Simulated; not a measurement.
# Hf2I4, PBE: a self-consistent calculation at fixed positions

Program: an electronic-structure code (development build), plane waves with its own PAW datasets. The cell is a known structure type with other elements put in, then strained and with its atoms displaced. It was generated, and needn't be a real material.

## Input

Lengths are in Å, energies in eV and positions fractional. Keys for the starting density, mixing and convergence are left out.

```yaml
crystal:
  lattice:
    - [-0.056409, 4.79296, 4.73328]
    - [4.80431, -0.037198, 4.714069]
    - [4.808893, 4.778332, -0.041781]
  atoms:
    - { symbol: Hf, position: [0.010983, 0.99994, 0.979502] }
    - { symbol: Hf, position: [0.250643, 0.265279, 0.244293] }
    - { symbol: I, position: [0.621012, 0.639044, 0.60865] }
    - { symbol: I, position: [0.111435, 0.638399, 0.636025] }
    - { symbol: I, position: [0.631225, 0.631761, 0.116052] }
    - { symbol: I, position: [0.636308, 0.11565, 0.625919] }
kpoints:
  mp_grid: { grid: [3, 3, 3], shift: [0.0, 0.0, 0.5] }
magnetization:
  spin_polarized: false
scf:
  occupations: { method: fermi_dirac }
  lower_state_search: "off"
hamiltonian:
  pseudopotentials: { kind: paw }
  xc: pbe
basis:
  ecutwfc: 420
```

## Result

- Free energy: -61486.4425 eV per cell, -10247.7404 eV per atom (its zero depends on the PAW datasets)
- Energy extrapolated to zero smearing: -61486.2403 eV per cell
- Valence electrons: 120
- k-points at the start of the run: 14
- Spin: not polarised

Electrons near each atom are the smooth valence density's integral over a sphere (radii in Å: Hf 1.40, I 1.40). The spheres may overlap, only waves up to 11 Å⁻¹ are summed, and the values aren't ionic charges.

| Atom | Electrons |
|---|---|
| Hf 1 | 23.41 |
| Hf 2 | 23.41 |
| I 3 | 14.98 |
| I 4 | 14.99 |
| I 5 | 15.02 |
| I 6 | 14.99 |

Long-wave Fourier components of the smooth valence density, as its integral over the cell times exp(-iG·r), in electrons:

| h k l | d, Å | Re | Im |
|---|---|---|---|
| 1 0 0 | 5.570 | 3.74 | -2.00 |
| 0 0 1 | 5.548 | 3.14 | 0.93 |
| 0 1 0 | 5.540 | 2.82 | 0.66 |
| 1 1 1 | 5.484 | 2.04 | 5.00 |
| 0 1 1 | 4.834 | -2.91 | 4.27 |
| 1 0 1 | 4.804 | 0.22 | 0.79 |
| 1 1 0 | 4.744 | -1.73 | 0.72 |
| 1 -1 0 | 3.426 | 37.2 | 1.28 |
| 1 0 -1 | 3.408 | 36.7 | -6.62 |
| 1 1 2 | 3.389 | 36.5 | -0.75 |
| 0 1 -1 | 3.384 | 36.3 | -6.66 |
| 2 1 1 | 3.368 | 36.7 | -3.99 |
| 1 2 1 | 3.365 | 36.3 | -4.13 |
| 1 -1 -1 | 2.926 | 28.9 | 27.5 |

This state isn't known to be the ground state.
